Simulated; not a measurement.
# Sb4Fe2Pr2, r2SCAN: a self-consistent calculation at fixed positions

Program: an electronic-structure code (development build), plane waves with its own PAW datasets. The cell is a known structure type with other elements put in, then strained and with its atoms displaced. It was generated, and needn't be a real material.

## Input

Lengths are in Å, energies in eV and positions fractional. Keys for the starting density, mixing and convergence are left out.

```yaml
crystal:
  lattice:
    - [4.266337, -0.005025, 0.043138]
    - [-0.005025, 4.236046, -0.024541]
    - [0.101833, -0.057933, 10.087182]
  atoms:
    - { symbol: Sb, position: [0.218335, 0.256241, 0.65604] }
    - { symbol: Sb, position: [0.762168, 0.726385, 0.328969] }
    - { symbol: Fe, position: [0.765055, 0.201745, 0.013082] }
    - { symbol: Fe, position: [0.286092, 0.786479, 0.981392] }
    - { symbol: Pr, position: [0.282076, 0.215108, 0.236892] }
    - { symbol: Pr, position: [0.748328, 0.734772, 0.741354] }
    - { symbol: Sb, position: [0.802311, 0.227911, 0.493571] }
    - { symbol: Sb, position: [0.353414, 0.817974, 0.495052] }
kpoints:
  mp_grid: { grid: [4, 4, 2], shift: [0.0, 0.5, 0.5] }
magnetization:
  spin_polarized: false
scf:
  occupations: { method: fermi_dirac }
  lower_state_search: standard
hamiltonian:
  pseudopotentials: { kind: paw }
  xc: r2scan
basis:
  ecutwfc: 500
```

## Result

- Free energy: -48850.3311 eV per cell, -6106.2914 eV per atom (its zero depends on the PAW datasets)
- Energy extrapolated to zero smearing: -48849.9157 eV per cell
- Valence electrons: 118
- k-points at the start of the run: 16
- Spin: not polarised

Electrons near each atom are the smooth valence density's integral over a sphere (radii in Å: Sb 1.40, Fe 1.40, Pr 1.40). The spheres may overlap, only waves up to 11 Å⁻¹ are summed, and the values aren't ionic charges.

| Atom | Electrons |
|---|---|
| Sb 1 | 13.65 |
| Sb 2 | 13.60 |
| Fe 3 | 15.10 |
| Fe 4 | 15.10 |
| Pr 5 | 10.51 |
| Pr 6 | 10.52 |
| Sb 7 | 13.74 |
| Sb 8 | 13.79 |

Long-wave Fourier components of the smooth valence density, as its integral over the cell times exp(-iG·r), in electrons:

| h k l | d, Å | Re | Im |
|---|---|---|---|
| 0 0 1 | 10.085 | -11.7 | -1.14 |
| 0 0 2 | 5.043 | 22.0 | -0.95 |
| 1 0 0 | 4.266 | -3.60 | 2.35 |
| 0 1 0 | 4.236 | 12.2 | -0.59 |
| 1 0 1 | 3.958 | 5.44 | 0.54 |
| 0 1 -1 | 3.921 | 1.45 | 2.50 |
| 1 0 -1 | 3.901 | -6.21 | -3.66 |
| 0 1 1 | 3.889 | 2.76 | -0.60 |
| 0 0 3 | 3.362 | 22.7 | 1.76 |
| 1 0 2 | 3.290 | -16.5 | -1.79 |
| 0 1 -2 | 3.262 | 32.9 | -1.81 |
| 0 1 2 | 3.225 | -9.48 | -2.85 |
| 1 0 -2 | 3.225 | 8.12 | 1.82 |
| 1 -1 0 | 3.009 | -10.6 | 7.74 |

This state isn't known to be the ground state.
